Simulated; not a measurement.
# N2F6H6Ga2, PBE: a self-consistent calculation at fixed positions

Program: an electronic-structure code (development build), plane waves with its own PAW datasets. The cell comes from a database entry, at a slightly scaled volume.

## Input

Lengths are in Å, energies in eV and positions fractional. Keys for the starting density, mixing and convergence are left out.

```yaml
crystal:
  lattice:
    - [-5.463828, 0.0, 0.0]
    - [0.0, -5.463828, 0.0]
    - [0.0, 2.731914, 4.949149]
  atoms:
    - { symbol: "N", position: [0.769, 0.34, 0.18] }
    - { symbol: "N", position: [0.231, 0.84, 0.18] }
    - { symbol: F, position: [0.7237, 0.958, 0.416] }
    - { symbol: F, position: [0.2763, 0.458, 0.416] }
    - { symbol: F, position: [0.5, 0.4076, 0.8152] }
    - { symbol: F, position: [0.5, 0.9076, 0.8152] }
    - { symbol: H, position: [0.717293, 0.545503, 0.270156] }
    - { symbol: H, position: [0.282707, 0.724653, 0.270156] }
    - { symbol: H, position: [0.282707, 0.045503, 0.270156] }
    - { symbol: H, position: [0.717293, 0.224653, 0.270156] }
    - { symbol: Ga, position: [0.7495, 0.1532, 0.8064] }
    - { symbol: Ga, position: [0.2505, 0.6532, 0.8064] }
    - { symbol: H, position: [0.935, 0.367, 0.234] }
    - { symbol: H, position: [0.065, 0.867, 0.234] }
    - { symbol: F, position: [0.0, 0.3878, 0.7756] }
    - { symbol: F, position: [0.0, 0.8878, 0.7756] }
kpoints:
  mp_grid: { grid: [4, 4, 4], shift: [0.0, 0.0, 0.0] }
magnetization:
  spin_polarized: false
scf:
  occupations: { method: fermi_dirac }
  lower_state_search: "off"
hamiltonian:
  pseudopotentials: { kind: paw }
  xc: pbe
basis:
  ecutwfc: 420
```

## Result

- Free energy: -13286.5712 eV per cell, -830.4107 eV per atom (its zero depends on the PAW datasets)
- Energy extrapolated to zero smearing: -13286.5712 eV per cell
- Valence electrons: 84
- k-points at the start of the run: 21
- Spin: not polarised

Electrons near each atom are the smooth valence density's integral over a sphere (radii in Å: N 1.02, F 0.96, H 0.66, Ga 1.40). The spheres may overlap, only waves up to 11 Å⁻¹ are summed, and the values aren't ionic charges.

| Atom | Electrons |
|---|---|
| N 1 | 5.67 |
| N 2 | 5.67 |
| F 3 | 6.70 |
| F 4 | 6.70 |
| F 5 | 6.76 |
| F 6 | 6.76 |
| H 7 | 0.93 |
| H 8 | 0.93 |
| H 9 | 0.93 |
| H 10 | 0.93 |
| Ga 11 | 13.11 |
| Ga 12 | 13.11 |
| H 13 | 1.12 |
| H 14 | 1.12 |
| F 15 | 6.76 |
| F 16 | 6.76 |

Long-wave Fourier components of the smooth valence density, as its integral over the cell times exp(-iG·r), in electrons:

| h k l | d, Å | Re | Im |
|---|---|---|---|
| 1 0 0 | 5.464 | -0.41 | 0.00 |
| 0 0 1 | 4.949 | 7.09 | 26.0 |
| 1 0 1 | 3.668 | -0.58 | 0.28 |
| 1 0 -1 | 3.668 | -0.58 | -0.28 |
| 1 1 0 | 3.599 | 20.7 | 16.9 |
| 1 1 -1 | 3.599 | 20.7 | -16.9 |
| 1 -1 0 | 3.599 | -20.7 | 16.9 |
| 1 -1 1 | 3.599 | -20.7 | -16.9 |
| 0 2 -1 | 2.732 | -13.5 | 0.00 |
| 2 0 0 | 2.732 | -13.5 | 0.00 |
| 1 1 1 | 2.509 | 1.18 | 2.11 |
| 1 1 -2 | 2.509 | 1.18 | -2.11 |
| 1 -1 2 | 2.509 | -1.18 | -2.11 |
| 1 -1 -1 | 2.509 | -1.18 | 2.11 |

This state isn't known to be the ground state.
